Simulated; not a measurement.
# HoIn3, a composed functional: a self-consistent calculation at fixed positions

Program: an electronic-structure code (development build), plane waves with its own PAW datasets. The cell is a known structure type with other elements put in, at an estimated volume. It was generated, and needn't be a real material.

## Input

Lengths are in Å, energies in eV and positions fractional. Keys for the starting density, mixing and convergence are left out.

```yaml
crystal:
  lattice:
    - [4.630729, 0.0, 0.0]
    - [0.0, 4.630729, 0.0]
    - [0.0, 0.0, 4.630729]
  atoms:
    - { symbol: Ho, position: [0.0, 0.0, 0.0] }
    - { symbol: In, position: [0.0, 0.5, 0.5] }
    - { symbol: In, position: [0.5, 0.0, 0.5] }
    - { symbol: In, position: [0.5, 0.5, 0.0] }
kpoints:
  mp_grid: { grid: [4, 4, 4], shift: [0.0, 0.0, 0.0] }
magnetization:
  spin_polarized: false
scf:
  occupations: { method: fermi_dirac }
  lower_state_search: "off"
hamiltonian:
  pseudopotentials: { kind: paw }
  xc:
    exchange: { pbe: { weight: 1.0, kappa: 0.905, mu: 0.1364 } }
    correlation: lyp
basis:
  ecutwfc: 420
```

## Result

- Free energy: -27777.4475 eV per cell, -6944.3619 eV per atom (its zero depends on the PAW datasets)
- Energy extrapolated to zero smearing: -27777.0945 eV per cell
- Valence electrons: 60
- k-points at the start of the run: 10
- Spin: not polarised

Electrons near each atom are the smooth valence density's integral over a sphere (radii in Å: Ho 1.40, In 1.40). The spheres may overlap, only waves up to 11 Å⁻¹ are summed, and the values aren't ionic charges.

| Atom | Electrons |
|---|---|
| Ho 1 | 18.98 |
| In 2 | 11.50 |
| In 3 | 11.50 |
| In 4 | 11.50 |

Long-wave Fourier components of the smooth valence density, as its integral over the cell times exp(-iG·r), in electrons:

| h k l | d, Å | Re | Im |
|---|---|---|---|
| 0 0 1 | 4.631 | 6.93 | 0.00 |
| 0 1 0 | 4.631 | 6.93 | 0.00 |
| 1 0 0 | 4.631 | 6.93 | 0.00 |
| 0 1 1 | 3.274 | 6.16 | 0.00 |
| 0 1 -1 | 3.274 | 6.16 | 0.00 |
| 1 0 1 | 3.274 | 6.16 | 0.00 |
| 1 0 -1 | 3.274 | 6.16 | 0.00 |
| 1 1 0 | 3.274 | 6.16 | 0.00 |
| 1 -1 0 | 3.274 | 6.16 | 0.00 |
| 1 1 1 | 2.674 | 32.7 | 0.00 |
| 1 1 -1 | 2.674 | 32.7 | 0.00 |
| 1 -1 1 | 2.674 | 32.7 | 0.00 |
| 1 -1 -1 | 2.674 | 32.7 | 0.00 |
| 0 0 2 | 2.315 | 28.2 | 0.00 |

This state isn't known to be the ground state.
